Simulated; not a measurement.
# Ge8N8O4, r2SCAN: a self-consistent calculation at fixed positions

Program: an electronic-structure code (development build), plane waves with its own PAW datasets. The cell is a slab in vacuum. It was generated, and needn't be a real material.

## Input

Lengths are in Å, energies in eV and positions fractional. Keys for the starting density, mixing and convergence are left out.

```yaml
crystal:
  lattice:
    - [5.003524, 0.0, 0.0]
    - [0.153471, 5.35107, 0.0]
    - [0.0, 0.0, 25.84998921]
  atoms:
    - { symbol: Ge, position: [0.600449, 0.688585, 0.47617958] }
    - { symbol: Ge, position: [0.543997, 0.156791, 0.66293635] }
    - { symbol: Ge, position: [0.115444, 0.019492, 0.46652436] }
    - { symbol: Ge, position: [0.036302, 0.452754, 0.64947114] }
    - { symbol: Ge, position: [0.626617, 0.174279, 0.40603836] }
    - { symbol: Ge, position: [0.554839, 0.629595, 0.6002163] }
    - { symbol: Ge, position: [0.147998, 0.104426, 0.3410775] }
    - { symbol: Ge, position: [0.07255, 0.561812, 0.52678703] }
    - { symbol: "N", position: [0.250183, 0.743575, 0.48467929] }
    - { symbol: "N", position: [0.19575, 0.158648, 0.67117975] }
    - { symbol: "N", position: [0.732376, 0.003141, 0.45827842] }
    - { symbol: "N", position: [0.700559, 0.446067, 0.64793497] }
    - { symbol: "N", position: [0.289226, 0.136797, 0.40417228] }
    - { symbol: "N", position: [0.224213, 0.595722, 0.5978173] }
    - { symbol: "N", position: [0.812761, 0.140447, 0.34545593] }
    - { symbol: "N", position: [0.738449, 0.556061, 0.5335467] }
    - { symbol: O, position: [0.755792, 0.509976, 0.41492042] }
    - { symbol: O, position: [0.669431, 0.933293, 0.61080541] }
    - { symbol: O, position: [0.273581, 0.786622, 0.32882025] }
    - { symbol: O, position: [0.195007, 0.21879, 0.5216329] }
kpoints:
  mp_grid: { grid: [4, 4, 1], shift: [0.0, 0.0, 0.0] }
magnetization:
  spin_polarized: false
scf:
  occupations: { method: fermi_dirac, width: 0.0114 }
  lower_state_search: "off"
hamiltonian:
  pseudopotentials: { kind: paw }
  xc: r2scan
efield:
  axis: 3
  dipole_correction: true
basis:
  ecutwfc: 500
```

## Result

- Free energy: -39763.3597 eV per cell, -1988.1680 eV per atom (its zero depends on the PAW datasets)
- Energy extrapolated to zero smearing: -39763.3560 eV per cell
- Valence electrons: 176
- k-points at the start of the run: 10
- Spin: not polarised

Electrons near each atom are the smooth valence density's integral over a sphere (radii in Å: Ge 1.40, N 1.02, O 0.95). The spheres may overlap, only waves up to 11 Å⁻¹ are summed, and the values aren't ionic charges.

| Atom | Electrons |
|---|---|
| Ge 1 | 14.24 |
| Ge 2 | 13.94 |
| Ge 3 | 14.37 |
| Ge 4 | 14.22 |
| Ge 5 | 14.76 |
| Ge 6 | 14.94 |
| Ge 7 | 14.20 |
| Ge 8 | 14.55 |
| N 9 | 5.48 |
| N 10 | 4.92 |
| N 11 | 5.19 |
| N 12 | 5.45 |
| N 13 | 5.26 |
| N 14 | 5.25 |
| N 15 | 4.99 |
| N 16 | 5.28 |
| O 17 | 5.58 |
| O 18 | 5.74 |
| O 19 | 5.45 |
| O 20 | 5.70 |

Long-wave Fourier components of the smooth valence density, as the integral over the cell of the density times exp(-iG·r), in electrons:

| h k l | d, Å | Re | Im |
|---|---|---|---|
| 0 0 1 | 25.850 | -136 | 9.04 |
| 0 0 2 | 12.925 | 48.9 | -8.06 |
| 0 0 3 | 8.617 | 19.5 | -4.01 |
| 0 0 4 | 6.463 | -28.7 | 18.8 |
| 0 1 0 | 5.351 | 0.75 | -9.67 |
| 0 1 1 | 5.240 | 1.06 | -27.6 |
| 0 1 -1 | 5.240 | 5.68 | 26.4 |
| 0 0 5 | 5.170 | -5.78 | -25.9 |
| 1 0 0 | 5.002 | -3.04 | -2.84 |
| 0 1 2 | 4.944 | 0.33 | 59.9 |
| 0 1 -2 | 4.944 | -21.4 | -16.8 |
| 1 0 1 | 4.910 | -4.33 | -7.73 |
| 1 0 -1 | 4.910 | 8.53 | 7.73 |
| 1 0 2 | 4.664 | 5.41 | 10.8 |

This state isn't known to be the ground state.
